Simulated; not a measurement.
# O6Si3, BLYP: a self-consistent calculation at fixed positions

Program: an electronic-structure code (development build), plane waves with its own PAW datasets. The cell matches entry 1538064 of the Crystallography Open Database, at 0.991 times its volume per atom.

## Input

Lengths are in Å, energies in eV and positions fractional. Keys for the starting density, mixing and convergence are left out.

```yaml
crystal:
  lattice:
    - [4.89865618, 0.0, 0.0]
    - [-2.44932809, 4.24236323, 0.0]
    - [0.0, 0.0, 5.38880696]
  atoms:
    - { symbol: O, position: [0.4169, 0.2659, 0.1196] }
    - { symbol: O, position: [0.7341, 0.151, 0.78627] }
    - { symbol: O, position: [0.849, 0.5831, 0.45293] }
    - { symbol: O, position: [0.2659, 0.4169, 0.8804] }
    - { symbol: O, position: [0.151, 0.7341, 0.21373] }
    - { symbol: O, position: [0.5831, 0.849, 0.54707] }
    - { symbol: Si, position: [0.4687, 0.0, 0.6667] }
    - { symbol: Si, position: [0.0, 0.4687, 0.33337] }
    - { symbol: Si, position: [0.5313, 0.5313, 3.0e-05] }
kpoints:
  mp_grid: { grid: [4, 4, 4], shift: [0.0, 0.0, 0.5] }
magnetization:
  spin_polarized: true
scf:
  occupations: { method: fermi_dirac, width: 0.1323 }
hamiltonian:
  pseudopotentials: { kind: paw }
  xc: blyp
basis:
  ecutwfc: 420
```

## Result

- Free energy: -5300.5030 eV per cell, -588.9448 eV per atom (its zero depends on the PAW datasets)
- Energy extrapolated to zero smearing: -5300.3722 eV per cell
- Valence electrons: 48
- k-points at the start of the run: 12
- Spin: collinear
- Total spin moment of the cell: about -0.5 μB

Electrons near each atom are the smooth valence density's integral over a sphere (radii in Å: O 0.95, Si 1.40). The spheres may overlap, only waves up to 11 Å⁻¹ are summed, and the values aren't ionic charges. The spin moments are the program's own, from other spheres that don't overlap.

| Atom | Electrons | Spin moment, μB |
|---|---|---|
| O 1 | 5.99 | -0.11 |
| O 2 | 5.99 | -0.11 |
| O 3 | 5.99 | -0.11 |
| O 4 | 5.99 | -0.11 |
| O 5 | 5.99 | -0.11 |
| O 6 | 5.99 | -0.11 |
| Si 7 | 8.62 | 0.01 |
| Si 8 | 8.62 | 0.01 |
| Si 9 | 8.62 | 0.01 |

Long-wave Fourier components of the smooth valence density, as its integral over the cell times exp(-iG·r), in electrons:

| h k l | d, Å | Re | Im |
|---|---|---|---|
| 0 1 0 | 4.242 | -5.92 | 0.00 |
| 1 0 0 | 4.242 | -5.92 | 0.00 |
| 1 -1 0 | 4.242 | -5.92 | 0.00 |
| 0 1 1 | 3.333 | 3.49 | -6.04 |
| 0 1 -1 | 3.333 | -9.05 | -15.7 |
| 1 0 1 | 3.333 | -9.05 | -15.7 |
| 1 0 -1 | 3.333 | 3.49 | -6.04 |
| 1 -1 1 | 3.333 | -6.98 | 0.00 |
| 1 -1 -1 | 3.333 | 18.1 | 0.00 |
| 1 1 0 | 2.449 | -4.85 | 9.07 |
| 1 -2 0 | 2.449 | -4.85 | 9.07 |
| 2 -1 0 | 2.449 | -4.85 | -9.07 |
| 0 1 2 | 2.274 | -1.23 | -2.14 |
| 0 1 -2 | 2.274 | -4.74 | 8.21 |

This state isn't known to be the ground state.
